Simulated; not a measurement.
# Cs3Cl6Tb, PBE +U: a self-consistent calculation at fixed positions

Program: an electronic-structure code (development build), plane waves with its own PAW datasets. The cell is a known structure type with other elements put in, at an estimated volume. It was generated, and needn't be a real material.

## Input

Lengths are in Å, energies in eV and positions fractional. Keys for the starting density, mixing and convergence are left out.

```yaml
crystal:
  lattice:
    - [0.0, 5.562384, 5.562384]
    - [5.562384, 0.0, 5.562384]
    - [5.562384, 5.562384, 0.0]
  atoms:
    - { symbol: Cs, position: [0.25, 0.25, 0.25] }
    - { symbol: Cs, position: [0.75, 0.75, 0.75] }
    - { symbol: Cs, position: [0.5, 0.5, 0.5] }
    - { symbol: Cl, position: [0.8, 0.2, 0.2] }
    - { symbol: Cl, position: [0.2, 0.8, 0.2] }
    - { symbol: Cl, position: [0.2, 0.8, 0.8] }
    - { symbol: Cl, position: [0.8, 0.2, 0.8] }
    - { symbol: Cl, position: [0.2, 0.2, 0.8] }
    - { symbol: Cl, position: [0.8, 0.8, 0.2] }
    - { symbol: Tb, position: [0.0, 0.0, 0.0] }
kpoints:
  mp_grid: { grid: [3, 3, 3], shift: [0.0, 0.0, 0.0] }
magnetization:
  spin_polarized: false
scf:
  occupations: { method: methfessel_paxton, width: 0.0113 }
hamiltonian:
  pseudopotentials: { kind: paw }
  xc: pbe
  hubbard: { projectors: atomic, sites: [{ species: Tb, l: f, u_eff: 6.6 }] }
basis:
  ecutwfc: 420
```

## Result

- Free energy: -33439.6415 eV per cell, -3343.9642 eV per atom (its zero depends on the PAW datasets)
- Energy extrapolated to zero smearing: -33439.6415 eV per cell
- Valence electrons: 88
- k-points at the start of the run: 14 (the crystal's symmetry wasn't imposed)
- Spin: not polarised

Electrons near each atom are the smooth valence density's integral over a sphere (radii in Å: Cs 1.40, Cl 1.28, Tb 1.40). The spheres may overlap, only waves up to 11 Å⁻¹ are summed, and the values aren't ionic charges.

| Atom | Electrons |
|---|---|
| Cs 1 | 6.67 |
| Cs 2 | 6.67 |
| Cs 3 | 6.71 |
| Cl 4 | 6.44 |
| Cl 5 | 6.44 |
| Cl 6 | 6.44 |
| Cl 7 | 6.44 |
| Cl 8 | 6.44 |
| Cl 9 | 6.44 |
| Tb 10 | 18.16 |

Eigenvalues of the Hubbard occupation matrices (for one spin):

- Tb 10 4f: 0.01 0.06 0.06 1.00 1.00 1.00 1.00

Long-wave Fourier components of the smooth valence density, as its integral over the cell times exp(-iG·r), in electrons:

| h k l | d, Å | Re | Im |
|---|---|---|---|
| 0 0 1 | 6.423 | 21.2 | 0.00 |
| 0 1 0 | 6.423 | 21.2 | 0.00 |
| 1 0 0 | 6.423 | 21.1 | 0.00 |
| 1 1 1 | 6.423 | 21.2 | 0.00 |
| 0 1 1 | 5.562 | 23.8 | 0.00 |
| 1 0 1 | 5.562 | 23.8 | 0.00 |
| 1 1 0 | 5.562 | 23.8 | 0.00 |
| 0 1 -1 | 3.933 | 21.5 | 0.00 |
| 1 0 -1 | 3.933 | 21.6 | 0.00 |
| 1 1 2 | 3.933 | 21.5 | 0.00 |
| 1 2 1 | 3.933 | 21.5 | 0.00 |
| 1 -1 0 | 3.933 | 21.6 | 0.00 |
| 2 1 1 | 3.933 | 21.6 | 0.00 |
| 0 1 2 | 3.354 | 7.28 | 0.00 |

This state isn't known to be the ground state.
